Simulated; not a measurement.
# Si2C, a composed functional: a self-consistent calculation at fixed positions

Program: an electronic-structure code (development build), plane waves with its own PAW datasets. The cell is a known structure type with other elements put in, then strained and with its atoms displaced. It was generated, and needn't be a real material.

## Input

Lengths are in Å, energies in eV and positions fractional. Keys for the starting density, mixing and convergence are left out.

```yaml
crystal:
  lattice:
    - [3.464055, -0.05606, -0.021675]
    - [-1.780576, 2.996222, -0.019746]
    - [-0.02082, -0.033921, 3.30704]
  atoms:
    - { symbol: Si, position: [0.322639, 0.648738, 0.53239] }
    - { symbol: Si, position: [0.679094, 0.307342, 0.480247] }
    - { symbol: C, position: [0.989899, 0.987539, 0.991888] }
kpoints:
  mp_grid: { grid: [6, 6, 5], shift: [0.0, 0.5, 0.0] }
magnetization:
  spin_polarized: false
scf:
  occupations: { method: fermi_dirac }
  lower_state_search: "off"
hamiltonian:
  pseudopotentials: { kind: paw }
  xc: { exchange: slater, correlation: pbe }
basis:
  ecutwfc: 420
```

## Result

- Free energy: -1419.8564 eV per cell, -473.2855 eV per atom (its zero depends on the PAW datasets)
- Energy extrapolated to zero smearing: -1419.8353 eV per cell
- Valence electrons: 12
- k-points at the start of the run: 90
- Spin: not polarised

Electrons near each atom are the smooth valence density's integral over a sphere (radii in Å: Si 1.40, C 1.06). The spheres may overlap, only waves up to 11 Å⁻¹ are summed, and the values aren't ionic charges.

| Atom | Electrons |
|---|---|
| Si 1 | 4.40 |
| Si 2 | 4.38 |
| C 3 | 3.27 |

Long-wave Fourier components of the smooth valence density, as its integral over the cell times exp(-iG·r), in electrons:

| h k l | d, Å | Re | Im |
|---|---|---|---|
| 0 0 1 | 3.306 | -0.38 | 0.23 |
| 1 -1 0 | 3.034 | 0.93 | 0.15 |
| 0 1 0 | 2.966 | 1.20 | 0.04 |
| 1 0 0 | 2.949 | 1.31 | 0.14 |
| 1 -1 -1 | 2.236 | 1.84 | -0.14 |
| 1 -1 1 | 2.235 | 1.75 | -0.02 |
| 0 1 -1 | 2.231 | 1.70 | 0.10 |
| 1 0 -1 | 2.225 | 1.55 | 0.02 |
| 0 1 1 | 2.186 | 1.52 | 0.19 |
| 1 0 1 | 2.178 | 1.52 | 0.14 |
| 1 -2 0 | 1.742 | 0.28 | 0.04 |
| 2 -1 0 | 1.731 | 0.20 | 0.09 |
| 1 1 0 | 1.694 | 0.05 | 0.01 |
| 0 0 2 | 1.653 | 0.59 | 0.06 |

This state isn't known to be the ground state.
